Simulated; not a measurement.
# GeI2Zr2, LDA with spin-orbit coupling: a self-consistent calculation at fixed positions

Program: an electronic-structure code (development build), plane waves with its own PAW datasets. The cell is a known structure type with other elements put in, at an estimated volume, with no exact symmetry. It was generated, and needn't be a real material.

## Input

Lengths are in Å, energies in eV and positions fractional. Keys for the starting density, mixing and convergence are left out.

```yaml
crystal:
  lattice:
    - [3.80628984, -0.07268605, 0.03271223]
    - [-1.96609241, 3.55657954, -0.04681001]
    - [0.07987362, -0.08586392, 9.99007803]
  atoms:
    - { symbol: Ge, position: [0.97806, 0.997905, 0.500034] }
    - { symbol: I, position: [0.295163, 0.659252, 0.85878] }
    - { symbol: I, position: [0.686259, 0.318456, 0.163105] }
    - { symbol: Zr, position: [0.345169, 0.665312, 0.34532] }
    - { symbol: Zr, position: [0.635099, 0.315925, 0.664744] }
kpoints:
  mp_grid: { grid: [6, 5, 2], shift: [0.5, 0.0, 0.5] }
magnetization:
  noncollinear: true
  spin_orbit: true
scf:
  occupations: { method: fermi_dirac }
hamiltonian:
  pseudopotentials: { kind: paw_fr }
  xc: lda
basis:
  ecutwfc: 420
```

## Result

- Free energy: -27093.9947 eV per cell, -5418.7989 eV per atom (its zero depends on the PAW datasets)
- Energy extrapolated to zero smearing: -27093.9581 eV per cell
- Valence electrons: 72
- k-points at the start of the run: 30
- Spin: spinor wavefunctions, with every site's spin moment under 0.01 μB

Electrons near each atom are the smooth valence density's integral over a sphere (radii in Å: Ge 1.40, I 1.40, Zr 1.40). The spheres may overlap, only waves up to 11 Å⁻¹ are summed, and the values aren't ionic charges.

| Atom | Electrons |
|---|---|
| Ge 1 | 13.23 |
| I 2 | 15.16 |
| I 3 | 15.19 |
| Zr 4 | 10.03 |
| Zr 5 | 9.93 |

Long-wave Fourier components of the smooth valence density, as its integral over the cell times exp(-iG·r), in electrons:

| h k l | d, Å | Re | Im |
|---|---|---|---|
| 0 0 1 | 9.988 | -6.94 | -0.89 |
| 0 0 2 | 4.994 | -4.50 | 1.75 |
| 0 1 0 | 3.518 | -6.65 | -0.98 |
| 1 -1 0 | 3.399 | -10.2 | 1.47 |
| 0 1 -1 | 3.336 | -7.37 | 0.58 |
| 0 0 3 | 3.329 | -18.1 | 3.12 |
| 0 1 1 | 3.301 | -19.0 | 0.20 |
| 1 0 0 | 3.296 | -5.10 | 0.48 |
| 1 -1 1 | 3.240 | -18.7 | 0.09 |
| 1 -1 -1 | 3.196 | -11.9 | -1.24 |
| 1 0 1 | 3.136 | -1.90 | -1.60 |
| 1 0 -1 | 3.124 | -17.7 | -2.79 |
| 0 1 -2 | 2.899 | 39.7 | 5.49 |
| 0 1 2 | 2.854 | -10.3 | 1.01 |

This state isn't known to be the ground state.
